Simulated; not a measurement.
# SrFeO2, PBE0: a self-consistent calculation at fixed positions

Program: an electronic-structure code (development build), plane waves with its own PAW datasets. The cell is strained, with displaced atoms. It was generated, and needn't be a real material.

## Input

Lengths are in Å, energies in eV and positions fractional. Keys for the starting density, mixing and convergence are left out.

```yaml
crystal:
  lattice:
    - [3.842518, -0.072258, -0.027146]
    - [-0.072258, 3.906359, 0.081471]
    - [-0.023635, 0.070932, 3.558123]
  atoms:
    - { symbol: Sr, position: [0.486822, 0.519894, 0.484845] }
    - { symbol: Fe, position: [0.009071, 0.993282, 0.99214], spin: 4.0 }
    - { symbol: O, position: [0.544979, 0.987708, 0.020825] }
    - { symbol: O, position: [0.007752, 0.501043, 0.992977] }
kpoints:
  mp_grid: { grid: [5, 5, 5], shift: [0, 0, 0] }
magnetization:
  spin_polarized: true
scf:
  occupations: { method: fermi_dirac, width: 0.0212 }
hamiltonian:
  pseudopotentials: { kind: paw }
  xc: pbe0
basis:
  ecutwfc: 420
```

## Result

- Free energy: -9163.6223 eV per cell, -2290.9056 eV per atom (its zero depends on the PAW datasets)
- Energy extrapolated to zero smearing: -9163.6223 eV per cell
- Valence electrons: 38
- k-points at the start of the run: 63
- Spin: collinear
- Total spin moment of the cell: about 4.0 μB

Electrons near each atom are the smooth valence density's integral over a sphere (radii in Å: Sr 1.40, Fe 1.40, O 0.95). The spheres may overlap, only waves up to 11 Å⁻¹ are summed, and the values aren't ionic charges. The spin moments are the program's own, from other spheres that don't overlap.

| Atom | Electrons | Spin moment, μB |
|---|---|---|
| Sr 1 | 8.14 | -0.01 |
| Fe 2 | 16.18 | 3.25 |
| O 3 | 5.81 | 0.16 |
| O 4 | 5.77 | 0.16 |

Long-wave Fourier components of the smooth valence density, as its integral over the cell times exp(-iG·r), in electrons:

| h k l | d, Å | Re | Im |
|---|---|---|---|
| 0 1 0 | 3.902 | 6.66 | 1.74 |
| 1 0 0 | 3.840 | 6.86 | 0.00 |
| 0 0 1 | 3.556 | 16.7 | -0.37 |
| 1 -1 0 | 2.789 | 6.56 | 1.54 |
| 1 1 0 | 2.688 | 6.33 | 0.80 |
| 0 1 1 | 2.683 | 14.5 | 0.45 |
| 1 0 -1 | 2.626 | 14.3 | -0.92 |
| 1 0 1 | 2.593 | 14.4 | 2.22 |
| 0 1 -1 | 2.577 | 13.9 | 0.17 |
| 1 -1 -1 | 2.236 | -0.73 | -0.61 |
| 1 1 1 | 2.164 | -0.34 | 1.32 |
| 1 -1 1 | 2.155 | 0.00 | 0.32 |
| 1 1 -1 | 2.125 | -0.37 | 0.35 |
| 0 2 0 | 1.951 | 16.2 | 0.59 |

This state isn't known to be the ground state. A hybrid can settle in a wrong state on a partly filled d or f shell, so these values are doubtful.
